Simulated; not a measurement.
# Sm2Te2, r2SCAN: a self-consistent calculation at fixed positions

Program: an electronic-structure code (development build), plane waves with its own PAW datasets. The cell is a known structure type with other elements put in, at an estimated volume. It was generated, and needn't be a real material.

## Input

Lengths are in Å, energies in eV and positions fractional. Keys for the starting density, mixing and convergence are left out.

```yaml
crystal:
  lattice:
    - [4.31849372, 0.0, 0.0]
    - [-2.15924686, 3.73992796, 0.0]
    - [0.0, 0.0, 7.05605386]
  atoms:
    - { symbol: Sm, position: [0.0, 0.0, 0.0] }
    - { symbol: Sm, position: [0.0, 0.0, 0.5] }
    - { symbol: Te, position: [0.33333, 0.66667, 0.25] }
    - { symbol: Te, position: [0.66666, 0.33333, 0.75] }
kpoints:
  mp_grid: { grid: [5, 5, 3], shift: [0.0, 0.0, 0.0] }
magnetization:
  spin_polarized: false
scf:
  occupations: { method: fermi_dirac, width: 0.0227 }
  lower_state_search: standard
hamiltonian:
  pseudopotentials: { kind: paw }
  xc: r2scan
basis:
  ecutwfc: 500
```

## Result

- Free energy: -30502.3074 eV per cell, -7625.5769 eV per atom (its zero depends on the PAW datasets)
- Energy extrapolated to zero smearing: -30502.3012 eV per cell
- Valence electrons: 64
- k-points at the start of the run: 38 (the crystal's symmetry wasn't imposed)
- Spin: not polarised

Electrons near each atom are the smooth valence density's integral over a sphere (radii in Å: Sm 1.40, Te 1.40). The spheres may overlap, only waves up to 11 Å⁻¹ are summed, and the values aren't ionic charges.

| Atom | Electrons |
|---|---|
| Sm 1 | 13.83 |
| Sm 2 | 13.83 |
| Te 3 | 14.39 |
| Te 4 | 14.39 |

Long-wave Fourier components of the smooth valence density, as the integral over the cell of the density times exp(-iG·r), in electrons:

| h k l | d, Å | Re | Im |
|---|---|---|---|
| 0 1 0 | 3.740 | 9.79 | 0.00 |
| 1 0 0 | 3.740 | 9.81 | 0.00 |
| 1 -1 0 | 3.740 | 9.79 | 0.00 |
| 0 0 2 | 3.528 | -1.63 | 0.00 |
| 0 1 1 | 3.304 | 17.7 | 0.00 |
| 0 1 -1 | 3.304 | -17.7 | 0.00 |
| 1 0 1 | 3.304 | -17.7 | 0.00 |
| 1 0 -1 | 3.304 | 17.7 | 0.00 |
| 1 -1 1 | 3.304 | 17.7 | 0.00 |
| 1 -1 -1 | 3.304 | -17.7 | 0.00 |
| 0 1 2 | 2.566 | 22.8 | 0.00 |
| 0 1 -2 | 2.566 | 22.8 | 0.00 |
| 1 0 2 | 2.566 | 22.8 | 0.00 |
| 1 0 -2 | 2.566 | 22.8 | 0.00 |

This state isn't known to be the ground state. Spin polarisation was switched off, and a magnetic state may lie much lower.
